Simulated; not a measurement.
# F6Cs2Cu, LDA: a self-consistent calculation at fixed positions

Program: an electronic-structure code (development build), plane waves with its own PAW datasets. The cell is strained, with displaced atoms. It was generated, and needn't be a real material.

## Input

Lengths are in Å, energies in eV and positions fractional. Keys for the starting density, mixing and convergence are left out.

```yaml
crystal:
  lattice:
    - [-3.174262, 3.167334, 4.466701]
    - [3.15096, -3.15676, 4.44273]
    - [3.175811, 3.158309, -4.459218]
  atoms:
    - { symbol: F, position: [0.204995, 0.197087, 0.997938] }
    - { symbol: F, position: [0.80738, 0.801992, 0.004714] }
    - { symbol: F, position: [0.192847, 0.185816, 0.387356] }
    - { symbol: F, position: [0.199566, 0.802479, 0.002717] }
    - { symbol: F, position: [0.803296, 0.800237, 0.600066] }
    - { symbol: F, position: [0.806194, 0.195276, 0.997349] }
    - { symbol: Cs, position: [0.744204, 0.252498, 0.499449] }
    - { symbol: Cs, position: [0.251616, 0.750021, 0.501017] }
    - { symbol: Cu, position: [0.001626, 0.999288, 0.995902] }
kpoints:
  mp_grid: { grid: [4, 4, 4], shift: [0.0, 0.0, 0.0] }
magnetization:
  spin_polarized: true
  magnetic_field: 10.35
scf:
  occupations: { method: cold, width: 0.022 }
hamiltonian:
  pseudopotentials: { kind: paw }
  xc: lda
basis:
  ecutwfc: 420
```

## Result

- Free energy: -22328.8853 eV per cell, -2480.9873 eV per atom (its zero depends on the PAW datasets)
- Energy extrapolated to zero smearing: -22328.8849 eV per cell
- Valence electrons: 79
- k-points at the start of the run: 36
- Spin: collinear
- Total spin moment of the cell: about 1.0 μB

Electrons near each atom are the smooth valence density's integral over a sphere (radii in Å: F 0.96, Cs 1.40, Cu 1.40). The spheres may overlap, only waves up to 11 Å⁻¹ are summed, and the values aren't ionic charges. The spin moments are the program's own, from other spheres that don't overlap.

| Atom | Electrons | Spin moment, μB |
|---|---|---|
| F 1 | 6.66 | 0.09 |
| F 2 | 6.66 | 0.10 |
| F 3 | 6.67 | 0.07 |
| F 4 | 6.66 | 0.06 |
| F 5 | 6.66 | 0.07 |
| F 6 | 6.67 | 0.06 |
| Cs 7 | 6.64 | 0.00 |
| Cs 8 | 6.64 | 0.00 |
| Cu 9 | 21.39 | 0.48 |

Long-wave Fourier components of the smooth valence density, as its integral over the cell times exp(-iG·r), in electrons:

| h k l | d, Å | Re | Im |
|---|---|---|---|
| 1 0 -1 | 5.171 | 29.4 | -0.92 |
| 1 0 0 | 5.164 | 29.3 | -0.36 |
| 0 1 -1 | 5.152 | 28.9 | -0.27 |
| 0 1 0 | 5.146 | 29.8 | 0.33 |
| 0 0 1 | 4.474 | 21.0 | -0.07 |
| 1 -1 0 | 4.472 | 21.1 | -1.14 |
| 1 1 -1 | 4.455 | 20.7 | -0.23 |
| 2 0 -1 | 3.165 | 14.5 | 0.29 |
| 1 -1 -1 | 3.163 | 15.0 | 0.02 |
| 1 -1 1 | 3.163 | 14.5 | -0.12 |
| 1 1 -2 | 3.160 | 14.0 | -0.51 |
| 1 1 0 | 3.154 | 14.8 | -0.33 |
| 0 2 -1 | 3.148 | 14.3 | -0.06 |
| 2 -1 -1 | 2.701 | 10.7 | -0.73 |

This state isn't known to be the ground state.
